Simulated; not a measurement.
# Cu2Sb2, r2SCAN: a self-consistent calculation at fixed positions

Program: an electronic-structure code (development build), plane waves with its own PAW datasets. The cell is a known structure type with other elements put in, at an estimated volume. It was generated, and needn't be a real material.

## Input

Lengths are in Å, energies in eV and positions fractional. Keys for the starting density, mixing and convergence are left out.

```yaml
crystal:
  lattice:
    - [5.47645676, 2.73822838, 2.73822838]
    - [2.73822838, 5.47645676, 2.73822838]
    - [2.73822838, 2.73822838, 5.47645676]
  atoms:
    - { symbol: Cu, position: [0.0, 0.0, 0.0], spin: 2.0 }
    - { symbol: Cu, position: [0.5, 0.5, 0.5], spin: 2.0 }
    - { symbol: Sb, position: [0.25, 0.25, 0.25] }
    - { symbol: Sb, position: [0.75, 0.75, 0.75] }
kpoints:
  mp_grid: { grid: [5, 5, 5], shift: [0.5, 0.5, 0.5] }
magnetization:
  spin_polarized: true
scf:
  occupations: { method: fermi_dirac }
hamiltonian:
  pseudopotentials: { kind: paw }
  xc: r2scan
basis:
  ecutwfc: 500
```

## Result

- Free energy: -26259.9250 eV per cell, -6564.9813 eV per atom (its zero depends on the PAW datasets)
- Energy extrapolated to zero smearing: -26259.8892 eV per cell
- Valence electrons: 68
- k-points at the start of the run: 19
- Spin: collinear, with every site's spin moment under 0.01 μB

Electrons near each atom are the smooth valence density's integral over a sphere (radii in Å: Cu 1.40, Sb 1.40). The spheres may overlap, only waves up to 11 Å⁻¹ are summed, and the values aren't ionic charges.

| Atom | Electrons |
|---|---|
| Cu 1 | 18.54 |
| Cu 2 | 18.54 |
| Sb 3 | 13.05 |
| Sb 4 | 13.05 |

Long-wave Fourier components of the smooth valence density, as its integral over the cell times exp(-iG·r), in electrons:

| h k l | d, Å | Re | Im |
|---|---|---|---|
| 1 0 1 | 3.162 | 11.3 | 0.00 |
| 0 1 1 | 3.162 | 11.3 | 0.00 |
| 1 1 0 | 3.162 | 11.3 | 0.00 |
| 2 2 2 | 3.162 | 11.4 | 0.00 |
| 1 1 2 | 2.738 | 44.1 | 0.00 |
| 1 2 1 | 2.738 | 44.1 | 0.00 |
| 2 1 1 | 2.738 | 44.1 | 0.00 |
| 0 1 -1 | 1.936 | 33.4 | 0.00 |
| 1 -1 0 | 1.936 | 33.4 | 0.00 |
| 1 0 -1 | 1.936 | 33.4 | 0.00 |
| 3 2 3 | 1.936 | 33.4 | 0.00 |
| 2 3 3 | 1.936 | 33.4 | 0.00 |
| 3 3 2 | 1.936 | 33.4 | 0.00 |
| 0 0 2 | 1.651 | 10.1 | 0.00 |

This state isn't known to be the ground state.
